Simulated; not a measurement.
# Pb2Pt4O8, r2SCAN: a self-consistent calculation at fixed positions

Program: an electronic-structure code (development build), plane waves with its own PAW datasets. The cell is strained, with displaced atoms. It was generated, and needn't be a real material.

## Input

Lengths are in Å, energies in eV and positions fractional. Keys for the starting density, mixing and convergence are left out.

```yaml
crystal:
  lattice:
    - [6.151178, -0.116367, -0.038053]
    - [-2.966626, 5.969496, 0.19825]
    - [-1.799652, -1.399152, 5.081162]
  atoms:
    - { symbol: Pb, position: [0.737187, 0.865108, 0.115911] }
    - { symbol: Pb, position: [0.225439, 0.115784, 0.853884] }
    - { symbol: Pt, position: [0.003452, 0.484226, 0.522236] }
    - { symbol: Pt, position: [0.491331, 0.980955, 0.50084] }
    - { symbol: Pt, position: [0.010478, 0.516855, 0.991211] }
    - { symbol: Pt, position: [0.517513, 0.531195, 0.520951] }
    - { symbol: O, position: [0.588655, 0.284211, 0.325122] }
    - { symbol: O, position: [0.375358, 0.713019, 0.689183] }
    - { symbol: O, position: [0.31604, 0.445054, 0.119954] }
    - { symbol: O, position: [0.656318, 0.501268, 0.875366] }
    - { symbol: O, position: [0.185607, 0.862224, 0.192998] }
    - { symbol: O, position: [0.855735, 0.17692, 0.845446] }
    - { symbol: O, position: [0.139821, 0.278615, 0.484984] }
    - { symbol: O, position: [0.865815, 0.701162, 0.532851] }
kpoints:
  mp_grid: { grid: [4, 3, 4], shift: [0.5, 0.5, 0.5] }
magnetization:
  spin_polarized: false
scf:
  occupations: { method: gaussian, width: 0.0891 }
  lower_state_search: "off"
hamiltonian:
  pseudopotentials: { kind: paw }
  xc: r2scan
basis:
  ecutwfc: 500
```

## Result

- Free energy: -78525.2550 eV per cell, -5608.9468 eV per atom (its zero depends on the PAW datasets)
- Energy extrapolated to zero smearing: -78525.2446 eV per cell
- Valence electrons: 148
- k-points at the start of the run: 24
- Spin: not polarised

Electrons near each atom are the smooth valence density's integral over a sphere (radii in Å: Pb 1.40, Pt 1.40, O 0.95). The spheres may overlap, only waves up to 11 Å⁻¹ are summed, and the values aren't ionic charges.

| Atom | Electrons |
|---|---|
| Pb 1 | 11.80 |
| Pb 2 | 11.85 |
| Pt 3 | 17.48 |
| Pt 4 | 17.18 |
| Pt 5 | 17.18 |
| Pt 6 | 17.47 |
| O 7 | 5.57 |
| O 8 | 5.74 |
| O 9 | 5.67 |
| O 10 | 5.71 |
| O 11 | 5.71 |
| O 12 | 5.64 |
| O 13 | 5.70 |
| O 14 | 5.76 |

Long-wave Fourier components of the smooth valence density, as the integral over the cell of the density times exp(-iG·r), in electrons:

| h k l | d, Å | Re | Im |
|---|---|---|---|
| 0 1 0 | 5.738 | -24.2 | 3.02 |
| 1 -1 0 | 5.356 | -10.2 | 2.85 |
| 0 0 1 | 5.111 | -17.0 | 6.54 |
| 1 0 0 | 5.016 | -0.10 | -2.67 |
| 1 0 -1 | 4.598 | 18.9 | -3.13 |
| 0 1 -1 | 4.381 | 1.78 | 2.93 |
| 1 -1 -1 | 4.119 | 8.38 | -0.69 |
| 0 1 1 | 3.426 | 10.6 | -5.96 |
| 1 -1 1 | 3.384 | 5.96 | -1.25 |
| 1 -2 0 | 3.320 | 0.90 | 0.82 |
| 1 1 -1 | 3.221 | -14.1 | 5.67 |
| 1 1 0 | 3.080 | -22.2 | -7.10 |
| 1 0 1 | 3.032 | 20.7 | 3.30 |
| 2 -1 -1 | 2.985 | -25.4 | -0.42 |

This state isn't known to be the ground state.
